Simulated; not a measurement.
# IrZr, PBE: a self-consistent calculation at fixed positions

Program: an electronic-structure code (development build), plane waves with its own PAW datasets. The cell is a known structure type with other elements put in, then strained and with its atoms displaced. It was generated, and needn't be a real material.

## Input

Lengths are in Å, energies in eV and positions fractional. Keys for the starting density, mixing and convergence are left out.

```yaml
crystal:
  lattice:
    - [3.283367, -0.057864, 0.095531]
    - [-0.057864, 3.27224, 0.002233]
    - [0.095531, 0.002233, 3.341009]
  atoms:
    - { symbol: Ir, position: [0.064262, 0.016995, 0.990573] }
    - { symbol: Zr, position: [0.49544, 0.648088, 0.438868] }
kpoints:
  mp_grid: { grid: [6, 6, 5], shift: [0.5, 0.5, 0.5] }
magnetization:
  spin_polarized: false
scf:
  occupations: { method: cold, width: 0.0164 }
  lower_state_search: "off"
hamiltonian:
  pseudopotentials: { kind: paw }
  xc: pbe
basis:
  ecutwfc: 420
```

## Result

- Free energy: -16120.0478 eV per cell, -8060.0239 eV per atom (its zero depends on the PAW datasets)
- Energy extrapolated to zero smearing: -16120.0478 eV per cell
- Valence electrons: 29
- k-points at the start of the run: 90
- Spin: not polarised

Electrons near each atom are the smooth valence density's integral over a sphere (radii in Å: Ir 1.40, Zr 1.40). The spheres may overlap, only waves up to 11 Å⁻¹ are summed, and the values aren't ionic charges.

| Atom | Electrons |
|---|---|
| Ir 1 | 16.20 |
| Zr 2 | 10.38 |

Long-wave Fourier components of the smooth valence density, as its integral over the cell times exp(-iG·r), in electrons:

| h k l | d, Å | Re | Im |
|---|---|---|---|
| 0 0 1 | 3.337 | 4.82 | -1.89 |
| 1 0 0 | 3.278 | 3.43 | -4.50 |
| 0 1 0 | 3.271 | 6.91 | 4.18 |
| 1 0 1 | 2.409 | 11.2 | -0.84 |
| 1 -1 0 | 2.357 | 9.51 | 1.25 |
| 0 1 1 | 2.339 | 10.9 | -2.53 |
| 0 1 -1 | 2.332 | 8.25 | -5.18 |
| 1 1 0 | 2.275 | 8.66 | -6.60 |
| 1 0 -1 | 2.274 | 10.0 | -4.52 |
| 1 -1 1 | 1.962 | 4.52 | -4.27 |
| 1 1 1 | 1.918 | 2.12 | -0.79 |
| 1 -1 -1 | 1.891 | 2.31 | -3.25 |
| 1 1 -1 | 1.844 | 3.23 | -0.02 |
| 0 0 2 | 1.668 | 5.21 | 1.81 |

This state isn't known to be the ground state.
